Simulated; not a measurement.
# SnCo2Nb, PBE: a self-consistent calculation at fixed positions

Program: an electronic-structure code (development build), plane waves with its own PAW datasets. The cell is strained, with displaced atoms. It was generated, and needn't be a real material.

## Input

Lengths are in Å, energies in eV and positions fractional. Keys for the starting density, mixing and convergence are left out.

```yaml
crystal:
  lattice:
    - [0.082763, 2.933522, 2.923183]
    - [3.085023, -0.009321, 3.015267]
    - [3.14728, 3.087863, -0.071578]
  atoms:
    - { symbol: Sn, position: [0.486242, 0.50574, 0.508695] }
    - { symbol: Co, position: [0.284237, 0.236497, 0.230054] }
    - { symbol: Co, position: [0.728206, 0.752854, 0.755772] }
    - { symbol: Nb, position: [0.00167, 0.993788, 0.991042] }
kpoints:
  mp_grid: { grid: [5, 5, 5], shift: [0.0, 0.5, 0.5] }
magnetization:
  spin_polarized: false
scf:
  occupations: { method: fermi_dirac }
  lower_state_search: "off"
hamiltonian:
  pseudopotentials: { kind: paw }
  xc: pbe
basis:
  ecutwfc: 420
```

## Result

- Free energy: -20828.9950 eV per cell, -5207.2487 eV per atom (its zero depends on the PAW datasets)
- Energy extrapolated to zero smearing: -20828.9145 eV per cell
- Valence electrons: 61
- k-points at the start of the run: 63
- Spin: not polarised

Electrons near each atom are the smooth valence density's integral over a sphere (radii in Å: Sn 1.40, Co 1.39, Nb 1.40). The spheres may overlap, only waves up to 11 Å⁻¹ are summed, and the values aren't ionic charges.

| Atom | Electrons |
|---|---|
| Sn 1 | 12.72 |
| Co 2 | 17.07 |
| Co 3 | 17.08 |
| Nb 4 | 11.56 |

Long-wave Fourier components of the smooth valence density, as its integral over the cell times exp(-iG·r), in electrons:

| h k l | d, Å | Re | Im |
|---|---|---|---|
| 0 0 1 | 3.611 | 0.95 | 1.08 |
| 0 1 0 | 3.515 | 0.11 | 0.69 |
| 1 1 1 | 3.496 | -0.13 | 0.76 |
| 1 0 0 | 3.372 | -6.00 | -0.67 |
| 0 1 1 | 3.072 | -10.1 | -2.08 |
| 1 0 1 | 3.009 | -10.3 | 0.45 |
| 1 1 0 | 3.002 | -10.2 | 0.76 |
| 1 1 2 | 2.203 | 30.9 | 2.00 |
| 0 1 -1 | 2.186 | 30.8 | -0.20 |
| 1 2 1 | 2.156 | 30.3 | 1.77 |
| 1 0 -1 | 2.138 | 29.3 | -1.12 |
| 1 -1 0 | 2.100 | 28.9 | -0.93 |
| 2 1 1 | 2.070 | 28.5 | 0.73 |
| 0 1 2 | 1.875 | -5.33 | 0.71 |

This state isn't known to be the ground state.
